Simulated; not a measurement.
# Ru2As4, a composed functional: a self-consistent calculation at fixed positions

Program: an electronic-structure code (development build), plane waves with its own PAW datasets. The cell is strained, with displaced atoms. It was generated, and needn't be a real material.

## Input

Lengths are in Å, energies in eV and positions fractional. Keys for the starting density, mixing and convergence are left out.

```yaml
crystal:
  lattice:
    - [5.528123, 2.3e-05, -0.00772]
    - [2.6e-05, 6.292834, 0.000967]
    - [-0.004222, 0.000464, 3.024765]
  atoms:
    - { symbol: Ru, position: [0.959872, 0.99606, 0.03037] }
    - { symbol: Ru, position: [0.478005, 0.471792, 0.493606] }
    - { symbol: As, position: [0.17869, 0.366599, 0.976077] }
    - { symbol: As, position: [0.803307, 0.624813, 0.021416] }
    - { symbol: As, position: [0.691453, 0.171727, 0.46757] }
    - { symbol: As, position: [0.338525, 0.863793, 0.581376] }
kpoints:
  mp_grid: { grid: [3, 3, 6], shift: [0.5, 0.0, 0.5] }
magnetization:
  spin_polarized: false
scf:
  occupations: { method: gaussian, width: 0.0195 }
  lower_state_search: "off"
hamiltonian:
  pseudopotentials: { kind: paw }
  xc: { exchange: r2scan, correlation: pbesol }
basis:
  ecutwfc: 500
```

## Result

- Free energy: -31278.4996 eV per cell, -5213.0833 eV per atom (its zero depends on the PAW datasets)
- Energy extrapolated to zero smearing: -31278.4996 eV per cell
- Valence electrons: 92
- k-points at the start of the run: 27
- Spin: not polarised

Electrons near each atom are the smooth valence density's integral over a sphere (radii in Å: Ru 1.40, As 1.40). The spheres may overlap, only waves up to 11 Å⁻¹ are summed, and the values aren't ionic charges.

| Atom | Electrons |
|---|---|
| Ru 1 | 15.30 |
| Ru 2 | 15.68 |
| As 3 | 14.37 |
| As 4 | 14.17 |
| As 5 | 14.55 |
| As 6 | 13.98 |

Long-wave Fourier components of the smooth valence density, as its integral over the cell times exp(-iG·r), in electrons:

| h k l | d, Å | Re | Im |
|---|---|---|---|
| 0 1 0 | 6.293 | -3.06 | -4.33 |
| 1 0 0 | 5.528 | -1.95 | 3.15 |
| 1 1 0 | 4.153 | 12.3 | 2.95 |
| 1 -1 0 | 4.153 | 10.1 | 2.17 |
| 0 2 0 | 3.146 | 11.2 | 5.57 |
| 0 0 1 | 3.025 | 1.10 | 0.79 |
| 2 0 0 | 2.764 | -8.21 | 7.36 |
| 1 2 0 | 2.735 | 35.2 | -5.58 |
| 1 -2 0 | 2.735 | -30.3 | 2.10 |
| 0 1 1 | 2.727 | -8.42 | 4.09 |
| 0 1 -1 | 2.726 | -1.95 | 2.61 |
| 1 0 -1 | 2.657 | 22.9 | 4.92 |
| 1 0 1 | 2.650 | 39.5 | -0.60 |
| 2 1 0 | 2.531 | -17.7 | 5.71 |

This state isn't known to be the ground state.
